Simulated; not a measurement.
# MnMg11S12, PBE +U: a self-consistent calculation at fixed positions

Program: an electronic-structure code (development build), plane waves with its own PAW datasets. The cell is a crystal's, with a point defect. It was generated, and needn't be a real material.

## Input

Lengths are in Å, energies in eV and positions fractional. Keys for the starting density, mixing and convergence are left out.

```yaml
crystal:
  lattice:
    - [0.0, 5.22643004, 5.22643004]
    - [5.22643004, 0.0, 5.22643004]
    - [7.83964505, 7.83964505, 0.0]
  atoms:
    - { symbol: Mn, position: [0.0, 0.0, 0.0], spin: 4.0 }
    - { symbol: Mg, position: [0.0, 0.0, 0.333333333] }
    - { symbol: Mg, position: [0.0, 0.0, 0.666666667] }
    - { symbol: Mg, position: [0.0, 0.5, 0.0] }
    - { symbol: Mg, position: [0.0, 0.5, 0.333333333] }
    - { symbol: Mg, position: [0.0, 0.5, 0.666666667] }
    - { symbol: Mg, position: [0.5, 0.0, 0.0] }
    - { symbol: Mg, position: [0.5, 0.0, 0.333333333] }
    - { symbol: Mg, position: [0.5, 0.0, 0.666666667] }
    - { symbol: Mg, position: [0.5, 0.5, 0.0] }
    - { symbol: Mg, position: [0.5, 0.5, 0.333333333] }
    - { symbol: Mg, position: [0.5, 0.5, 0.666666667] }
    - { symbol: S, position: [0.25, 0.25, 0.166666667] }
    - { symbol: S, position: [0.25, 0.25, 0.5] }
    - { symbol: S, position: [0.25, 0.25, 0.833333333] }
    - { symbol: S, position: [0.25, 0.75, 0.166666667] }
    - { symbol: S, position: [0.25, 0.75, 0.5] }
    - { symbol: S, position: [0.25, 0.75, 0.833333333] }
    - { symbol: S, position: [0.75, 0.25, 0.166666667] }
    - { symbol: S, position: [0.75, 0.25, 0.5] }
    - { symbol: S, position: [0.75, 0.25, 0.833333333] }
    - { symbol: S, position: [0.75, 0.75, 0.166666667] }
    - { symbol: S, position: [0.75, 0.75, 0.5] }
    - { symbol: S, position: [0.75, 0.75, 0.833333333] }
kpoints:
  mp_grid: { grid: [3, 3, 2], shift: [0.0, 0.0, 0.5] }
magnetization:
  spin_polarized: true
scf:
  occupations: { method: fermi_dirac, width: 0.0217 }
hamiltonian:
  pseudopotentials: { kind: paw }
  xc: pbe
  hubbard:
    projectors: all-electron-ortho-atomic
    sites: [{ species: Mn, l: d, u_eff: 2.75 }]
basis:
  ecutwfc: 420
total_charge: 1
```

## Result

- Free energy: -35924.1946 eV per cell, -1496.8414 eV per atom (its zero depends on the PAW datasets)
- Energy extrapolated to zero smearing: -35924.1910 eV per cell
- Valence electrons: 196
- k-points at the start of the run: 6
- Spin: collinear
- Total spin moment of the cell: about 4.1 μB

Electrons near each atom are the smooth valence density's integral over a sphere (radii in Å: Mn 1.40, Mg 1.40, S 1.32). The spheres may overlap, only waves up to 11 Å⁻¹ are summed, and the values aren't ionic charges. The spin moments are the program's own, from other spheres that don't overlap.

| Atom | Electrons | Spin moment, μB |
|---|---|---|
| Mn 1 | 13.84 | 4.26 |
| Mg 2 | 8.94 | 0.00 |
| Mg 3 | 8.94 | 0.00 |
| Mg 4 | 8.95 | 0.00 |
| Mg 5 | 8.94 | 0.00 |
| Mg 6 | 8.94 | 0.00 |
| Mg 7 | 8.95 | 0.00 |
| Mg 8 | 8.94 | 0.00 |
| Mg 9 | 8.94 | 0.00 |
| Mg 10 | 8.94 | 0.00 |
| Mg 11 | 8.94 | 0.01 |
| Mg 12 | 8.94 | 0.01 |
| S 13 | 5.43 | -0.01 |
| S 14 | 5.42 | -0.02 |
| S 15 | 5.40 | -0.05 |
| S 16 | 5.40 | -0.05 |
| S 17 | 5.42 | -0.02 |
| S 18 | 5.40 | -0.05 |
| S 19 | 5.40 | -0.05 |
| S 20 | 5.42 | -0.02 |
| S 21 | 5.40 | -0.05 |
| S 22 | 5.40 | -0.05 |
| S 23 | 5.42 | -0.02 |
| S 24 | 5.43 | -0.01 |

Eigenvalues of the Hubbard occupation matrices (spin up; spin down):

- Mn 1 3d: 0.94 0.94 1.00 1.00 1.00; 0.03 0.03 0.03 0.15 0.15

Long-wave Fourier components of the smooth valence density, as its integral over the cell times exp(-iG·r), in electrons:

| h k l | d, Å | Re | Im |
|---|---|---|---|
| 0 0 1 | 9.052 | 4.70 | 0.00 |
| 1 1 1 | 6.401 | 4.51 | 0.00 |
| 0 1 0 | 6.035 | 4.49 | 0.00 |
| 1 0 0 | 6.035 | 4.49 | 0.00 |
| 0 1 1 | 6.035 | 4.41 | 0.00 |
| 1 0 1 | 6.035 | 4.41 | 0.00 |
| 1 1 0 | 5.226 | 4.21 | 0.00 |
| 1 1 2 | 5.226 | 4.37 | 0.00 |
| 0 0 2 | 4.526 | 4.25 | 0.00 |
| 0 1 -1 | 4.391 | 4.12 | 0.00 |
| 1 0 -1 | 4.391 | 4.12 | 0.00 |
| 0 1 2 | 4.391 | 3.96 | 0.00 |
| 1 0 2 | 4.391 | 3.96 | 0.00 |
| 1 -1 0 | 3.696 | 3.75 | 0.00 |

This state isn't known to be the ground state.
